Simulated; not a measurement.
# O6Ba2MoCo, r2SCAN: a self-consistent calculation at fixed positions

Program: an electronic-structure code (development build), plane waves with its own PAW datasets. The cell is a slab in vacuum. It was generated, and needn't be a real material.

## Input

Lengths are in Å, energies in eV and positions fractional. Keys for the starting density, mixing and convergence are left out.

```yaml
crystal:
  lattice:
    - [5.753542, 0.0, 0.0]
    - [2.9171, -4.993685, 0.0]
    - [0.0, 0.0, 14.706395]
  atoms:
    - { symbol: O, position: [0.481489, 0.608429, 0.269792] }
    - { symbol: O, position: [0.413541, 0.827896, 0.112894] }
    - { symbol: O, position: [0.833259, 0.883161, 0.119115] }
    - { symbol: O, position: [0.054947, 0.529704, 0.277771] }
    - { symbol: O, position: [0.845998, 0.392126, 0.119923] }
    - { symbol: O, position: [0.531456, 0.03925, 0.265482] }
    - { symbol: Ba, position: [0.375479, 0.423728, 0.11238] }
    - { symbol: Ba, position: [0.005196, 0.073779, 0.281506] }
    - { symbol: Mo, position: [0.695061, 0.726587, 0.203358] }
    - { symbol: Co, position: [0.030443, 0.075109, 0.03313] }
kpoints:
  mp_grid: { grid: [4, 4, 1], shift: [0.5, 0.5, 0.0] }
magnetization:
  spin_polarized: false
scf:
  occupations: { method: fermi_dirac }
  lower_state_search: "off"
hamiltonian:
  pseudopotentials: { kind: paw }
  xc: r2scan
basis:
  ecutwfc: 500
```

## Result

- Free energy: -25440.1464 eV per cell, -2544.0146 eV per atom (its zero depends on the PAW datasets)
- Energy extrapolated to zero smearing: -25440.0323 eV per cell
- Valence electrons: 87
- k-points at the start of the run: 8
- Spin: not polarised

Electrons near each atom are the smooth valence density's integral over a sphere (radii in Å: O 0.95, Ba 1.40, Mo 1.40, Co 1.39). The spheres may overlap, only waves up to 11 Å⁻¹ are summed, and the values aren't ionic charges.

| Atom | Electrons |
|---|---|
| O 1 | 5.64 |
| O 2 | 5.67 |
| O 3 | 5.66 |
| O 4 | 5.54 |
| O 5 | 5.64 |
| O 6 | 5.70 |
| Ba 7 | 7.39 |
| Ba 8 | 7.33 |
| Mo 9 | 13.47 |
| Co 10 | 15.98 |

Long-wave Fourier components of the smooth valence density, as its integral over the cell times exp(-iG·r), in electrons:

| h k l | d, Å | Re | Im |
|---|---|---|---|
| 0 0 1 | 14.706 | 36.4 | -61.7 |
| 0 0 2 | 7.353 | -17.1 | -31.0 |
| 1 1 0 | 5.003 | 4.17 | -14.5 |
| 0 1 0 | 4.994 | 9.56 | 6.39 |
| 1 0 0 | 4.968 | 8.19 | 7.60 |
| 0 0 3 | 4.902 | 0.71 | -0.30 |
| 1 1 1 | 4.736 | 2.44 | -4.72 |
| 1 1 -1 | 4.736 | 16.5 | -15.1 |
| 0 1 1 | 4.729 | 20.4 | -2.01 |
| 0 1 -1 | 4.729 | -0.27 | -1.57 |
| 1 0 1 | 4.707 | 18.4 | 3.85 |
| 1 0 -1 | 4.707 | 0.91 | -0.07 |
| 1 1 2 | 4.136 | 11.7 | -4.56 |
| 1 1 -2 | 4.136 | 23.6 | -3.12 |

This state isn't known to be the ground state.
